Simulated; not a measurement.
# Cu2O2Br2H2, PBEsol with spin-orbit coupling: a self-consistent calculation at fixed positions

Program: an electronic-structure code (development build), plane waves with its own PAW datasets. The cell is a known structure type with other elements put in, at an estimated volume. It was generated, and needn't be a real material.

## Input

Lengths are in Å, energies in eV and positions fractional. Keys for the starting density, mixing and convergence are left out.

```yaml
crystal:
  lattice:
    - [3.544873, 0.0, 0.0]
    - [-1.772437, 3.06995, 0.0]
    - [0.0, 0.0, 9.895717]
  atoms:
    - { symbol: Cu, position: [0.3333, 0.6667, 0.00791], spin: 1, spin_axis: [0.0, 0.0, 1.0] }
    - { symbol: Cu, position: [0.6666, 0.3333, 0.50791], spin: 1, spin_axis: [0.0, 0.0, 1.0] }
    - { symbol: O, position: [0.0, 0.0, 0.0892] }
    - { symbol: O, position: [0.0, 0.0, 0.5892] }
    - { symbol: Br, position: [0.3333, 0.6667, 0.3433] }
    - { symbol: Br, position: [0.6666, 0.3333, 0.8433] }
    - { symbol: H, position: [0.0, 0.0, 0.18] }
    - { symbol: H, position: [0.0, 0.0, 0.68] }
kpoints:
  mp_grid: { grid: [6, 6, 2], shift: [0.0, 0.0, 0.5] }
magnetization:
  noncollinear: true
  spin_orbit: true
scf:
  occupations: { method: fermi_dirac }
hamiltonian:
  pseudopotentials: { kind: paw_fr }
  xc: pbesol
basis:
  ecutwfc: 420
```

## Result

- Free energy: -19803.3201 eV per cell, -2475.4150 eV per atom (its zero depends on the PAW datasets)
- Energy extrapolated to zero smearing: -19803.2300 eV per cell
- Valence electrons: 66
- k-points at the start of the run: 36
- Spin: spinor wavefunctions
- Total spin moment of the cell: about (0.0, 0.0, 1.6) μB

Electrons near each atom are the smooth valence density's integral over a sphere (radii in Å: Cu 1.40, O 0.95, Br 1.40, H 0.66). The spheres may overlap, only waves up to 11 Å⁻¹ are summed, and the values aren't ionic charges. The spin moments are the program's own, under a smooth weight round each atom that overlaps its neighbours', so an atom can show some of a neighbour's spin and they needn't add up to the total.

| Atom | Electrons | Spin moment (x, y, z), μB |
|---|---|---|
| Cu 1 | 18.28 | 0.00, 0.00, 0.44 |
| Cu 2 | 18.28 | 0.00, 0.00, 0.44 |
| O 3 | 5.81 | 0.00, 0.00, 0.17 |
| O 4 | 5.81 | 0.00, 0.00, 0.17 |
| Br 5 | 6.10 | 0.00, 0.00, 0.16 |
| Br 6 | 6.10 | 0.00, 0.00, 0.16 |
| H 7 | 1.25 | 0.00, 0.00, 0.11 |
| H 8 | 1.25 | 0.00, 0.00, 0.11 |

Long-wave Fourier components of the smooth valence density, as its integral over the cell times exp(-iG·r), in electrons:

| h k l | d, Å | Re | Im |
|---|---|---|---|
| 0 0 2 | 4.948 | 33.6 | -5.01 |
| 1 0 0 | 3.070 | -7.47 | -0.01 |
| 1 -1 0 | 3.070 | -7.47 | -0.01 |
| 0 1 0 | 3.070 | -7.46 | 0.00 |
| 1 0 1 | 2.932 | -5.09 | -22.2 |
| 1 0 -1 | 2.932 | 5.11 | -22.2 |
| 1 -1 1 | 2.932 | 5.09 | 22.2 |
| 1 -1 -1 | 2.932 | -5.11 | 22.2 |
| 0 1 1 | 2.932 | 5.10 | 22.2 |
| 0 1 -1 | 2.932 | -5.10 | 22.2 |
| 1 0 2 | 2.609 | -9.71 | -8.57 |
| 1 0 -2 | 2.609 | -9.71 | 8.56 |
| 1 -1 2 | 2.609 | -9.71 | -8.57 |
| 1 -1 -2 | 2.609 | -9.71 | 8.56 |

This state isn't known to be the ground state.
